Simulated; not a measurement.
# Zr2S2Ge2Br3Ru3H3, PBE: a self-consistent calculation at fixed positions

Program: an electronic-structure code (development build), plane waves with its own PAW datasets. The cell is a stack of two films. It was generated, and needn't be a real material.

## Input

Lengths are in Å, energies in eV and positions fractional. Keys for the starting density, mixing and convergence are left out.

```yaml
crystal:
  lattice:
    - [3.762924, 0.008875, 0.005677]
    - [-0.017792, -7.372611, -0.135732]
    - [0.015824, 0.188704, 10.349099]
  atoms:
    - { symbol: Zr, position: [0.105415, 0.688558, 0.298413] }
    - { symbol: Zr, position: [0.595412, 0.120143, 0.109909] }
    - { symbol: S, position: [0.089581, 0.999717, 0.2976] }
    - { symbol: S, position: [0.621566, 0.788724, 0.073018] }
    - { symbol: Ge, position: [0.170237, 0.42949, 0.118076] }
    - { symbol: Ge, position: [0.618234, 0.380804, 0.276199] }
    - { symbol: Br, position: [0.59812, 0.987624, 0.674562] }
    - { symbol: Br, position: [0.644838, 0.530007, 0.582732] }
    - { symbol: Br, position: [0.563566, 0.363246, 0.884086] }
    - { symbol: Ru, position: [0.185602, 0.182082, 0.486326] }
    - { symbol: Ru, position: [0.068246, 0.700099, 0.762243] }
    - { symbol: Ru, position: [0.197565, 0.067358, 0.898144] }
    - { symbol: H, position: [0.732415, 0.798809, 0.891347] }
    - { symbol: H, position: [0.132061, 0.806705, 0.544944] }
    - { symbol: H, position: [0.171964, 0.286532, 0.728094] }
kpoints:
  mp_grid: { grid: [5, 3, 2], shift: [0.0, 0.5, 0.0] }
magnetization:
  spin_polarized: false
scf:
  occupations: { method: fermi_dirac }
  lower_state_search: "off"
hamiltonian:
  pseudopotentials: { kind: paw }
  xc: pbe
basis:
  ecutwfc: 420
```

## Result

- Free energy: -44786.1064 eV per cell, -2985.7404 eV per atom (its zero depends on the PAW datasets)
- Energy extrapolated to zero smearing: -44785.8311 eV per cell
- Valence electrons: 136
- k-points at the start of the run: 16
- Spin: not polarised

Electrons near each atom are the smooth valence density's integral over a sphere (radii in Å: Zr 1.40, S 1.32, Ge 1.40, Br 1.40, Ru 1.40, H 0.66). The spheres may overlap, only waves up to 11 Å⁻¹ are summed, and the values aren't ionic charges.

| Atom | Electrons |
|---|---|
| Zr 1 | 10.02 |
| Zr 2 | 10.12 |
| S 3 | 5.52 |
| S 4 | 5.23 |
| Ge 5 | 13.01 |
| Ge 6 | 13.11 |
| Br 7 | 5.95 |
| Br 8 | 5.94 |
| Br 9 | 6.01 |
| Ru 10 | 14.64 |
| Ru 11 | 14.60 |
| Ru 12 | 14.78 |
| H 13 | 0.54 |
| H 14 | 0.49 |
| H 15 | 0.48 |

Long-wave Fourier components of the smooth valence density, as its integral over the cell times exp(-iG·r), in electrons:

| h k l | d, Å | Re | Im |
|---|---|---|---|
| 0 0 1 | 10.344 | 10.5 | -9.78 |
| 0 1 0 | 7.369 | 0.37 | -14.3 |
| 0 1 -1 | 6.108 | 17.5 | -14.5 |
| 0 1 1 | 5.900 | -11.6 | 11.8 |
| 0 0 2 | 5.172 | -13.0 | 0.57 |
| 0 1 -2 | 4.308 | 15.4 | -30.5 |
| 0 1 2 | 4.162 | 15.0 | -10.2 |
| 1 0 0 | 3.763 | 7.44 | -21.5 |
| 0 2 0 | 3.684 | -0.81 | -10.9 |
| 1 0 1 | 3.539 | -0.10 | 6.16 |
| 1 0 -1 | 3.533 | -8.90 | -8.26 |
| 0 2 -1 | 3.512 | -4.79 | 9.45 |
| 0 0 3 | 3.448 | -11.8 | 1.35 |
| 0 2 1 | 3.431 | 25.4 | 2.64 |

This state isn't known to be the ground state.
